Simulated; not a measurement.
# SiRuNd, r2SCAN: a self-consistent calculation at fixed positions

Program: an electronic-structure code (development build), plane waves with its own PAW datasets. The system is an isolated atom, molecule or cluster in a periodic box.

## Input

Lengths are in Å, energies in eV and positions fractional. Keys for the starting density, mixing and convergence are left out.

```yaml
crystal:
  lattice:
    - [11.835433, 0.0, 0.0]
    - [0.0, 12.108227, 0.0]
    - [0.0, 0.0, 11.552805]
  atoms:
    - { symbol: Si, position: [0.598919689, 0.564469273, 0.589107648] }
    - { symbol: Ru, position: [0.500497781, 0.607955902, 0.410892352], spin: 2 }
    - { symbol: Nd, position: [0.401080311, 0.392044098, 0.526541337], spin: 3 }
kpoints:
  mp_grid: { grid: [1, 1, 1], shift: [0.0, 0.0, 0.0] }
magnetization:
  spin_polarized: true
scf:
  occupations: { method: gaussian, width: 0.0448 }
hamiltonian:
  pseudopotentials: { kind: paw }
  xc: r2scan
basis:
  ecutwfc: 500
```

## Result

- Free energy: -13867.4043 eV per cell, -4622.4681 eV per atom (its zero depends on the PAW datasets)
- Energy extrapolated to zero smearing: -13867.4043 eV per cell
- Valence electrons: 34
- k-points at the start of the run: 1
- Spin: collinear
- Total spin moment of the cell: about 6.0 μB

Electrons near each atom are the smooth valence density's integral over a sphere (radii in Å: Si 1.40, Ru 1.40, Nd 1.40). The spheres may overlap, only waves up to 11 Å⁻¹ are summed, and the values aren't ionic charges. The spin moments are the program's own, from other spheres that don't overlap.

| Atom | Electrons | Spin moment, μB |
|---|---|---|
| Si 1 | 2.91 | -0.20 |
| Ru 2 | 14.73 | 1.71 |
| Nd 3 | 11.60 | 3.90 |

Long-wave Fourier components of the smooth valence density, as its integral over the cell times exp(-iG·r), in electrons:

| h k l | d, Å | Re | Im |
|---|---|---|---|
| 0 1 0 | 12.108 | -25.8 | 3.28 |
| 1 0 0 | 11.835 | -29.1 | -5.10 |
| 0 0 1 | 11.553 | -29.1 | -4.08 |
| 1 1 0 | 8.464 | 16.9 | -0.78 |
| 1 -1 0 | 8.464 | 27.5 | 7.90 |
| 0 1 1 | 8.358 | 27.5 | 1.22 |
| 0 1 -1 | 8.358 | 16.6 | -4.66 |
| 1 0 1 | 8.267 | 24.9 | 9.87 |
| 1 0 -1 | 8.267 | 24.8 | 0.46 |
| 1 1 1 | 6.827 | -19.2 | -5.32 |
| 1 1 -1 | 6.827 | -9.07 | 3.60 |
| 1 -1 1 | 6.827 | -18.4 | -8.93 |
| 1 -1 -1 | 6.827 | -29.0 | -4.05 |
| 0 2 0 | 6.054 | 7.68 | -4.97 |

A later search on this cell and these settings reached a state 5.3 meV per atom lower, so the state above isn't the ground state.
